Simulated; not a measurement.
# Mo2Pt4Si5C, PBE: a self-consistent calculation at fixed positions

Program: an electronic-structure code (development build), plane waves with its own PAW datasets. The cell is a crystal's, with a point defect. It was generated, and needn't be a real material.

## Input

Lengths are in Å, energies in eV and positions fractional. Keys for the starting density, mixing and convergence are left out.

```yaml
crystal:
  lattice:
    - [3.540881, 0.053946, 0.034397]
    - [0.141681, 8.899617, -0.113188]
    - [0.054122, -0.067812, 5.46779]
  atoms:
    - { symbol: Mo, position: [0.997488, 0.603872, 0.989438] }
    - { symbol: Mo, position: [0.97291, 0.4, 0.473712] }
    - { symbol: Pt, position: [0.506155, 0.025055, 0.985975] }
    - { symbol: Pt, position: [0.491755, 0.970168, 0.482318] }
    - { symbol: Pt, position: [0.976905, 0.280797, 0.000622] }
    - { symbol: Pt, position: [0.018566, 0.712437, 0.501327] }
    - { symbol: Si, position: [0.535334, 0.211501, 0.695034] }
    - { symbol: C, position: [0.491336, 0.776533, 0.183745] }
    - { symbol: Si, position: [0.529013, 0.439724, 0.189469] }
    - { symbol: Si, position: [0.5033, 0.569522, 0.662257] }
    - { symbol: Si, position: [0.016818, 0.139712, 0.350329] }
    - { symbol: Si, position: [0.046337, 0.867249, 0.850054] }
kpoints:
  mp_grid: { grid: [5, 2, 4], shift: [0.5, 0.5, 0.0] }
magnetization:
  spin_polarized: false
scf:
  occupations: { method: fermi_dirac }
  lower_state_search: "off"
hamiltonian:
  pseudopotentials: { kind: paw }
  xc: pbe
basis:
  ecutwfc: 420
```

## Result

- Free energy: -63435.5963 eV per cell, -5286.2997 eV per atom (its zero depends on the PAW datasets)
- Energy extrapolated to zero smearing: -63435.5407 eV per cell
- Valence electrons: 124
- k-points at the start of the run: 20
- Spin: not polarised

Electrons near each atom are the smooth valence density's integral over a sphere (radii in Å: Mo 1.40, Pt 1.40, Si 1.40, C 1.06). The spheres may overlap, only waves up to 11 Å⁻¹ are summed, and the values aren't ionic charges.

| Atom | Electrons |
|---|---|
| Mo 1 | 12.79 |
| Mo 2 | 13.15 |
| Pt 3 | 17.31 |
| Pt 4 | 17.21 |
| Pt 5 | 17.42 |
| Pt 6 | 17.30 |
| Si 7 | 3.91 |
| C 8 | 3.33 |
| Si 9 | 4.10 |
| Si 10 | 4.04 |
| Si 11 | 3.95 |
| Si 12 | 3.86 |

Long-wave Fourier components of the smooth valence density, as its integral over the cell times exp(-iG·r), in electrons:

| h k l | d, Å | Re | Im |
|---|---|---|---|
| 0 1 0 | 8.894 | 4.88 | 1.00 |
| 0 0 1 | 5.466 | 0.17 | -2.12 |
| 0 1 -1 | 4.711 | 1.91 | -18.0 |
| 0 1 1 | 4.604 | 0.45 | -16.1 |
| 0 2 0 | 4.447 | 4.48 | -0.61 |
| 1 0 0 | 3.539 | 13.5 | 1.86 |
| 0 2 -1 | 3.494 | -5.08 | -11.9 |
| 0 2 1 | 3.407 | 2.72 | -11.0 |
| 1 1 0 | 3.325 | -33.6 | -3.61 |
| 1 -1 0 | 3.253 | -42.3 | -0.52 |
| 1 0 1 | 2.998 | -0.20 | 3.10 |
| 0 3 0 | 2.965 | 32.6 | 0.40 |
| 1 0 -1 | 2.944 | -0.52 | 1.76 |
| 1 1 1 | 2.852 | -5.33 | -5.83 |

This state isn't known to be the ground state.
